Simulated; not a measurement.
# F6NaFeCs2, r2SCAN +U: a self-consistent calculation at fixed positions

Program: an electronic-structure code (development build), plane waves with its own PAW datasets. The cell is a known structure type with other elements put in, at an estimated volume. It was generated, and needn't be a real material.

## Input

Lengths are in Å, energies in eV and positions fractional. Keys for the starting density, mixing and convergence are left out.

```yaml
crystal:
  lattice:
    - [0.0, 4.41425, 4.41425]
    - [4.41425, 0.0, 4.41425]
    - [4.41425, 4.41425, 0.0]
  atoms:
    - { symbol: F, position: [0.785, 0.215, 0.215] }
    - { symbol: F, position: [0.215, 0.785, 0.215] }
    - { symbol: F, position: [0.215, 0.785, 0.785] }
    - { symbol: F, position: [0.785, 0.215, 0.785] }
    - { symbol: F, position: [0.215, 0.215, 0.785] }
    - { symbol: F, position: [0.785, 0.785, 0.215] }
    - { symbol: Na, position: [0.5, 0.5, 0.5] }
    - { symbol: Fe, position: [0.0, 0.0, 0.0] }
    - { symbol: Cs, position: [0.25, 0.25, 0.25] }
    - { symbol: Cs, position: [0.75, 0.75, 0.75] }
kpoints:
  mp_grid: { grid: [4, 4, 4], shift: [0.0, 0.0, 0.0] }
magnetization:
  spin_polarized: true
scf:
  occupations: { method: fermi_dirac }
hamiltonian:
  pseudopotentials: { kind: paw }
  xc: r2scan
  hubbard:
    projectors: all-electron-ortho-atomic
    sites: [{ species: Fe, l: d, u_eff: 1.49 }]
    double_counting: amf
basis:
  ecutwfc: 500
```

## Result

- Free energy: -22216.6770 eV per cell, -2221.6677 eV per atom (its zero depends on the PAW datasets)
- Energy extrapolated to zero smearing: -22216.6770 eV per cell
- Valence electrons: 85
- k-points at the start of the run: 36 (the crystal's symmetry wasn't imposed)
- Spin: collinear
- Total spin moment of the cell: about 5.0 μB

Electrons near each atom are the smooth valence density's integral over a sphere (radii in Å: F 0.96, Na 1.40, Fe 1.40, Cs 1.40). The spheres may overlap, only waves up to 11 Å⁻¹ are summed, and the values aren't ionic charges. The spin moments are the program's own, from other spheres that don't overlap.

| Atom | Electrons | Spin moment, μB |
|---|---|---|
| F 1 | 6.75 | 0.10 |
| F 2 | 6.75 | 0.10 |
| F 3 | 6.75 | 0.10 |
| F 4 | 6.75 | 0.10 |
| F 5 | 6.75 | 0.10 |
| F 6 | 6.75 | 0.10 |
| Na 7 | 8.18 | 0.01 |
| Fe 8 | 16.39 | 3.99 |
| Cs 9 | 6.70 | 0.00 |
| Cs 10 | 6.70 | 0.00 |

Eigenvalues of the Hubbard occupation matrices (spin up; spin down):

- Fe 8 3d: 0.99 0.99 0.99 0.99 0.99; 0.10 0.10 0.10 0.22 0.22

Long-wave Fourier components of the smooth valence density, as the integral over the cell of the density times exp(-iG·r), in electrons:

| h k l | d, Å | Re | Im |
|---|---|---|---|
| 0 1 0 | 5.097 | 14.4 | 0.00 |
| 1 0 0 | 5.097 | 14.4 | 0.00 |
| 0 0 1 | 5.097 | 14.4 | 0.00 |
| 1 1 1 | 5.097 | 14.4 | 0.00 |
| 0 1 1 | 4.414 | 24.1 | 0.00 |
| 1 0 1 | 4.414 | 24.1 | 0.00 |
| 1 1 0 | 4.414 | 24.1 | 0.00 |
| 1 -1 0 | 3.121 | 15.3 | 0.00 |
| 0 1 -1 | 3.121 | 15.3 | 0.00 |
| 1 0 -1 | 3.121 | 15.3 | 0.00 |
| 1 2 1 | 3.121 | 15.3 | 0.00 |
| 2 1 1 | 3.121 | 15.3 | 0.00 |
| 1 1 2 | 3.121 | 15.3 | 0.00 |
| 0 1 2 | 2.662 | 2.20 | 0.00 |

This state isn't known to be the ground state.
